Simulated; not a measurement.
# Y2S2, PBE0: a self-consistent calculation at fixed positions

Program: an electronic-structure code (development build), plane waves with its own PAW datasets. The cell is strained, with displaced atoms. It was generated, and needn't be a real material.

## Input

Lengths are in Å, energies in eV and positions fractional. Keys for the starting density, mixing and convergence are left out.

```yaml
crystal:
  lattice:
    - [-2.744145, 0.003, 2.760057]
    - [2.742688, 0.010199, 2.7586]
    - [0.007199, 5.499139, 0.013199]
  atoms:
    - { symbol: "Y", position: [0.986913, 0.981666, 0.486287] }
    - { symbol: "Y", position: [0.493292, 0.474603, 0.006882] }
    - { symbol: S, position: [0.033084, 0.987035, 0.012498] }
    - { symbol: S, position: [0.508781, 0.512261, 0.509573] }
kpoints:
  mp_grid: { grid: [3, 3, 2], shift: [0, 0, 0] }
magnetization:
  spin_polarized: false
scf:
  occupations: { method: fermi_dirac }
hamiltonian:
  pseudopotentials: { kind: paw }
  xc: pbe0
basis:
  ecutwfc: 420
```

## Result

The hybrid ran on the mesh above. Its free energy and density were then corrected to a 5×5×4 mesh, by adding the change that a PBE run showed between the two meshes.

- Free energy: -9515.5327 eV per cell, -2378.8832 eV per atom (its zero depends on the PAW datasets)
- Valence electrons: 34
- k-points at the start of the run: 10
- Spin: not polarised

Electrons near each atom are the smooth valence density's integral over a sphere (radii in Å: Y 1.40, S 1.32). The spheres may overlap, only waves up to 11 Å⁻¹ are summed, and the values aren't ionic charges.

| Atom | Electrons |
|---|---|
| Y 1 | 8.97 |
| Y 2 | 8.96 |
| S 3 | 5.57 |
| S 4 | 5.55 |

Long-wave Fourier components of the smooth valence density, as its integral over the cell times exp(-iG·r), in electrons:

| h k l | d, Å | Re | Im |
|---|---|---|---|
| 0 0 1 | 5.499 | 0.01 | -1.20 |
| 1 0 0 | 3.892 | -0.09 | -0.31 |
| 0 1 0 | 3.890 | 0.04 | 0.31 |
| 0 1 1 | 3.184 | -5.20 | -2.21 |
| 1 0 1 | 3.179 | -5.38 | -2.15 |
| 1 0 -1 | 3.175 | -5.29 | -0.84 |
| 0 1 -1 | 3.168 | -5.21 | -0.87 |
| 1 1 0 | 2.759 | 13.8 | 1.31 |
| 0 0 2 | 2.749 | 13.7 | -0.21 |
| 1 -1 0 | 2.743 | 13.7 | -1.29 |
| 1 1 1 | 2.471 | 0.13 | -0.52 |
| 1 1 -1 | 2.462 | -0.10 | 0.58 |
| 1 -1 -1 | 2.457 | -0.01 | -0.32 |
| 1 -1 1 | 2.452 | -0.16 | -1.41 |

This state isn't known to be the ground state.
